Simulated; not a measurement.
# O8I2Pr2Bi4, PBE: a self-consistent calculation at fixed positions

Program: an electronic-structure code (development build), plane waves with its own PAW datasets. The cell is strained, with displaced atoms. It was generated, and needn't be a real material.

## Input

Lengths are in Å, energies in eV and positions fractional. Keys for the starting density, mixing and convergence are left out.

```yaml
crystal:
  lattice:
    - [7.979752, -0.11364, 0.098663]
    - [-0.05682, 3.975747, 0.056066]
    - [0.119557, 0.135879, 9.604315]
  atoms:
    - { symbol: O, position: [0.257021, 0.117574, 0.851514] }
    - { symbol: O, position: [0.749661, 0.056009, 0.808868] }
    - { symbol: O, position: [0.993904, 0.486258, 0.840044] }
    - { symbol: O, position: [0.492947, 0.45782, 0.85074] }
    - { symbol: O, position: [0.252809, 0.013047, 0.131062] }
    - { symbol: O, position: [0.772675, 0.017659, 0.155302] }
    - { symbol: O, position: [0.99931, 0.476781, 0.149273] }
    - { symbol: O, position: [0.470837, 0.513343, 0.155515] }
    - { symbol: I, position: [0.992564, 0.997411, 0.51092] }
    - { symbol: I, position: [0.523426, 0.023882, 0.477689] }
    - { symbol: Pr, position: [0.97997, 0.976263, 0.01547] }
    - { symbol: Pr, position: [0.506679, 0.985155, 0.968248] }
    - { symbol: Bi, position: [0.249256, 0.579989, 0.749362] }
    - { symbol: Bi, position: [0.72225, 0.469788, 0.765106] }
    - { symbol: Bi, position: [0.25354, 0.514959, 0.239204] }
    - { symbol: Bi, position: [0.791869, 0.480247, 0.257225] }
kpoints:
  mp_grid: { grid: [3, 5, 2], shift: [0.5, 0.0, 0.5] }
magnetization:
  spin_polarized: false
scf:
  occupations: { method: fermi_dirac }
  lower_state_search: "off"
hamiltonian:
  pseudopotentials: { kind: paw }
  xc: pbe
basis:
  ecutwfc: 420
```

## Result

- Free energy: -83020.6262 eV per cell, -5188.7891 eV per atom (its zero depends on the PAW datasets)
- Energy extrapolated to zero smearing: -83020.1798 eV per cell
- Valence electrons: 168
- k-points at the start of the run: 15
- Spin: not polarised

Electrons near each atom are the smooth valence density's integral over a sphere (radii in Å: O 0.95, I 1.40, Pr 1.40, Bi 1.40). The spheres may overlap, only waves up to 11 Å⁻¹ are summed, and the values aren't ionic charges.

| Atom | Electrons |
|---|---|
| O 1 | 5.70 |
| O 2 | 5.98 |
| O 3 | 5.63 |
| O 4 | 5.85 |
| O 5 | 5.67 |
| O 6 | 5.75 |
| O 7 | 5.85 |
| O 8 | 5.73 |
| I 9 | 15.10 |
| I 10 | 15.11 |
| Pr 11 | 10.54 |
| Pr 12 | 10.52 |
| Bi 13 | 12.81 |
| Bi 14 | 13.75 |
| Bi 15 | 13.07 |
| Bi 16 | 12.97 |

Long-wave Fourier components of the smooth valence density, as the integral over the cell of the density times exp(-iG·r), in electrons:

| h k l | d, Å | Re | Im |
|---|---|---|---|
| 0 0 1 | 9.599 | 18.9 | 1.13 |
| 1 0 0 | 7.975 | 1.52 | 3.10 |
| 1 0 1 | 6.213 | -1.42 | -9.37 |
| 1 0 -1 | 6.059 | 0.70 | 1.34 |
| 0 0 2 | 4.800 | -16.2 | 3.43 |
| 1 0 2 | 4.159 | -4.67 | -10.4 |
| 1 0 -2 | 4.067 | 3.98 | 11.6 |
| 2 0 0 | 3.988 | 1.50 | 5.50 |
| 0 1 0 | 3.973 | 0.38 | -5.41 |
| 2 0 1 | 3.716 | 0.35 | 4.24 |
| 0 1 1 | 3.709 | -10.1 | -0.52 |
| 2 0 -1 | 3.650 | -19.3 | 7.19 |
| 0 1 -1 | 3.635 | -12.7 | -2.04 |
| 1 -1 0 | 3.598 | -6.86 | 2.52 |

This state isn't known to be the ground state. Spin polarisation was switched off, and a magnetic state may lie much lower.
